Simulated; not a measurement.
# F6Cs2Na4B2, r2SCAN: a self-consistent calculation at fixed positions

Program: an electronic-structure code (development build), plane waves with its own PAW datasets. The cell is a slab in vacuum. It was generated, and needn't be a real material.

## Input

Lengths are in Å, energies in eV and positions fractional. Keys for the starting density, mixing and convergence are left out.

```yaml
crystal:
  lattice:
    - [6.071058, 0.0, 0.0]
    - [0.109448, 5.693366, 0.0]
    - [0.0, 0.0, 21.96171961]
  atoms:
    - { symbol: F, position: [0.952945, 0.65679, 0.6123447] }
    - { symbol: F, position: [0.530374, 0.658121, 0.61048376] }
    - { symbol: F, position: [0.040248, 0.347304, 0.46811572] }
    - { symbol: F, position: [0.456324, 0.347017, 0.46557579] }
    - { symbol: Cs, position: [0.741131, 0.892613, 0.46558138] }
    - { symbol: Cs, position: [0.244758, 0.125554, 0.61171111] }
    - { symbol: F, position: [0.742521, 0.041126, 0.61296291] }
    - { symbol: F, position: [0.245764, 0.980342, 0.46706859] }
    - { symbol: Na, position: [0.750457, 0.366639, 0.38703709] }
    - { symbol: Na, position: [0.744316, 0.366499, 0.5453684] }
    - { symbol: Na, position: [0.242909, 0.63999, 0.53459954] }
    - { symbol: Na, position: [0.247447, 0.644139, 0.40057779] }
    - { symbol: B, position: [0.743226, 0.796842, 0.61132621] }
    - { symbol: B, position: [0.24847, 0.219881, 0.46705043] }
kpoints:
  mp_grid: { grid: [3, 3, 1], shift: [0.5, 0.5, 0.0] }
magnetization:
  spin_polarized: false
scf:
  occupations: { method: fermi_dirac }
  lower_state_search: "off"
hamiltonian:
  pseudopotentials: { kind: paw }
  xc: r2scan
efield:
  axis: 3
  dipole_correction: true
basis:
  ecutwfc: 500
```

## Result

- Free energy: -22496.3792 eV per cell, -1606.8842 eV per atom (its zero depends on the PAW datasets)
- Energy extrapolated to zero smearing: -22496.2618 eV per cell
- Valence electrons: 102
- k-points at the start of the run: 5
- Spin: not polarised

Electrons near each atom are the smooth valence density's integral over a sphere (radii in Å: F 0.96, Cs 1.40, Na 1.40, B 1.15). The spheres may overlap, only waves up to 11 Å⁻¹ are summed, and the values aren't ionic charges.

| Atom | Electrons |
|---|---|
| F 1 | 6.78 |
| F 2 | 6.76 |
| F 3 | 6.82 |
| F 4 | 6.81 |
| Cs 5 | 6.74 |
| Cs 6 | 6.71 |
| F 7 | 6.84 |
| F 8 | 6.88 |
| Na 9 | 8.25 |
| Na 10 | 8.32 |
| Na 11 | 8.34 |
| Na 12 | 8.29 |
| B 13 | 4.28 |
| B 14 | 4.81 |

Long-wave Fourier components of the smooth valence density, as its integral over the cell times exp(-iG·r), in electrons:

| h k l | d, Å | Re | Im |
|---|---|---|---|
| 0 0 1 | 21.962 | -87.9 | 7.63 |
| 0 0 2 | 10.981 | 53.0 | -9.72 |
| 0 0 3 | 7.321 | -14.0 | 4.50 |
| 1 0 0 | 6.070 | -0.29 | -0.31 |
| 1 0 1 | 5.851 | -4.58 | 1.91 |
| 1 0 -1 | 5.851 | 5.07 | 2.23 |
| 0 1 0 | 5.693 | -12.2 | -0.64 |
| 0 1 1 | 5.511 | 4.82 | 7.28 |
| 0 1 -1 | 5.511 | 16.9 | -3.73 |
| 0 0 4 | 5.490 | -13.2 | 5.21 |
| 1 0 2 | 5.312 | 8.47 | -6.12 |
| 1 0 -2 | 5.312 | -8.70 | -6.65 |
| 0 1 2 | 5.054 | 2.34 | -11.6 |
| 0 1 -2 | 5.054 | -16.6 | 2.29 |

This state isn't known to be the ground state.
